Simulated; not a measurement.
# EuIrAl4In2, PBE: a self-consistent calculation at fixed positions

Program: an electronic-structure code (development build), plane waves with its own PAW datasets. The cell is a known structure type with other elements put in, then strained and with its atoms displaced. It was generated, and needn't be a real material.

## Input

Lengths are in Å, energies in eV and positions fractional. Keys for the starting density, mixing and convergence are left out.

```yaml
crystal:
  lattice:
    - [4.150411, -0.038728, 0.000925]
    - [-0.038728, 4.229152, -0.0276]
    - [0.001824, -0.054416, 8.466921]
  atoms:
    - { symbol: Eu, position: [0.973482, 0.007849, 0.498521] }
    - { symbol: Ir, position: [0.006221, 0.022043, 0.005072] }
    - { symbol: Al, position: [0.979859, 0.519203, 0.165365] }
    - { symbol: Al, position: [0.491915, 0.002755, 0.173055] }
    - { symbol: Al, position: [0.023193, 0.502525, 0.831822] }
    - { symbol: Al, position: [0.515053, 0.983819, 0.835644] }
    - { symbol: In, position: [0.495363, 0.497562, 0.359479] }
    - { symbol: In, position: [0.507666, 0.50902, 0.655485] }
kpoints:
  mp_grid: { grid: [4, 4, 2], shift: [0.0, 0.5, 0.0] }
magnetization:
  spin_polarized: false
scf:
  occupations: { method: fermi_dirac }
  lower_state_search: "off"
hamiltonian:
  pseudopotentials: { kind: paw }
  xc: pbe
basis:
  ecutwfc: 420
```

## Result

- Free energy: -34043.1529 eV per cell, -4255.3941 eV per atom (its zero depends on the PAW datasets)
- Energy extrapolated to zero smearing: -34042.7138 eV per cell
- Valence electrons: 72
- k-points at the start of the run: 16
- Spin: not polarised

Electrons near each atom are the smooth valence density's integral over a sphere (radii in Å: Eu 1.40, Ir 1.40, Al 1.40, In 1.40). The spheres may overlap, only waves up to 11 Å⁻¹ are summed, and the values aren't ionic charges.

| Atom | Electrons |
|---|---|
| Eu 1 | 14.81 |
| Ir 2 | 16.33 |
| Al 3 | 2.34 |
| Al 4 | 2.36 |
| Al 5 | 2.35 |
| Al 6 | 2.37 |
| In 7 | 11.96 |
| In 8 | 12.02 |

Long-wave Fourier components of the smooth valence density, as its integral over the cell times exp(-iG·r), in electrons:

| h k l | d, Å | Re | Im |
|---|---|---|---|
| 0 0 1 | 8.466 | -9.15 | -0.03 |
| 0 0 2 | 4.233 | 17.1 | -0.02 |
| 0 1 0 | 4.228 | 5.84 | -1.72 |
| 1 0 0 | 4.150 | 5.66 | 1.75 |
| 0 1 -1 | 3.803 | 11.9 | -0.15 |
| 0 1 1 | 3.763 | 10.7 | -2.24 |
| 1 0 1 | 3.727 | 11.0 | -3.40 |
| 1 0 -1 | 3.726 | 11.9 | -1.48 |
| 0 1 -2 | 3.011 | 23.4 | -1.23 |
| 1 -1 0 | 2.990 | 32.3 | 3.22 |
| 0 1 2 | 2.972 | 23.9 | -2.87 |
| 1 0 2 | 2.964 | 24.0 | 0.21 |
| 1 0 -2 | 2.963 | 22.9 | 2.01 |
| 1 1 0 | 2.935 | 31.8 | -1.02 |

This state isn't known to be the ground state.
